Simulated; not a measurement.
# F3TiLa, a composed functional: a self-consistent calculation at fixed positions

Program: an electronic-structure code (development build), plane waves with its own PAW datasets. The cell is a known structure type with other elements put in, then strained and with its atoms displaced. It was generated, and needn't be a real material.

## Input

Lengths are in Å, energies in eV and positions fractional. Keys for the starting density, mixing and convergence are left out.

```yaml
crystal:
  lattice:
    - [4.111556, -0.005164, 0.009017]
    - [-0.005164, 4.133413, 0.011064]
    - [0.009017, 0.011064, 4.084586]
  atoms:
    - { symbol: F, position: [0.478777, 0.500969, 0.990257] }
    - { symbol: F, position: [0.012625, 0.512073, 0.516197] }
    - { symbol: F, position: [0.548297, 0.033247, 0.498403] }
    - { symbol: Ti, position: [0.491047, 0.546489, 0.483613], spin: 1.0 }
    - { symbol: La, position: [0.004223, 0.966816, 0.006105] }
kpoints:
  mp_grid: { grid: [3, 3, 3], shift: [0, 0, 0] }
magnetization:
  spin_polarized: true
scf:
  occupations: { method: fermi_dirac, width: 0.0174 }
  lower_state_search: full
hamiltonian:
  pseudopotentials: { kind: paw }
  xc: { exchange: pbesol, correlation: pbesol, exx: { coeff: 0.234 } }
basis:
  ecutwfc: 420
```

## Result

The hybrid ran on the mesh above. Its free energy and density were then corrected to a 5×4×5 mesh, by adding the change that a PBEsol run showed between the two meshes.

- Free energy: -11079.1375 eV per cell, -2215.8275 eV per atom (its zero depends on the PAW datasets)
- Valence electrons: 44
- Spin: collinear
- Total spin moment of the cell: about 3.8 μB

Electrons near each atom are the smooth valence density's integral over a sphere (radii in Å: F 0.96, Ti 1.40, La 1.40). The spheres may overlap, only waves up to 11 Å⁻¹ are summed, and the values aren't ionic charges. The spin moments are the program's own, from other spheres that don't overlap.

| Atom | Electrons | Spin moment, μB |
|---|---|---|
| F 1 | 6.78 | 0.07 |
| F 2 | 6.78 | 0.06 |
| F 3 | 6.77 | 0.07 |
| Ti 4 | 11.54 | 1.36 |
| La 5 | 8.21 | 0.48 |

Long-wave Fourier components of the smooth valence density, as its integral over the cell times exp(-iG·r), in electrons:

| h k l | d, Å | Re | Im |
|---|---|---|---|
| 0 1 0 | 4.133 | -8.88 | 3.19 |
| 1 0 0 | 4.112 | -8.76 | -0.16 |
| 0 0 1 | 4.085 | -9.00 | -0.26 |
| 1 -1 0 | 2.919 | 5.08 | 2.88 |
| 0 1 1 | 2.913 | 5.56 | -0.91 |
| 1 1 0 | 2.911 | 6.14 | 3.11 |
| 1 0 1 | 2.904 | 5.48 | -0.69 |
| 0 1 -1 | 2.897 | 5.04 | -0.22 |
| 1 0 -1 | 2.891 | 5.31 | -2.44 |
| 1 1 1 | 2.378 | 9.62 | -1.42 |
| 1 -1 -1 | 2.376 | 10.5 | -1.62 |
| 1 -1 1 | 2.374 | 10.8 | -3.27 |
| 1 1 -1 | 2.363 | 10.0 | 0.27 |
| 0 2 0 | 2.067 | 17.8 | -4.53 |

This state isn't known to be the ground state.
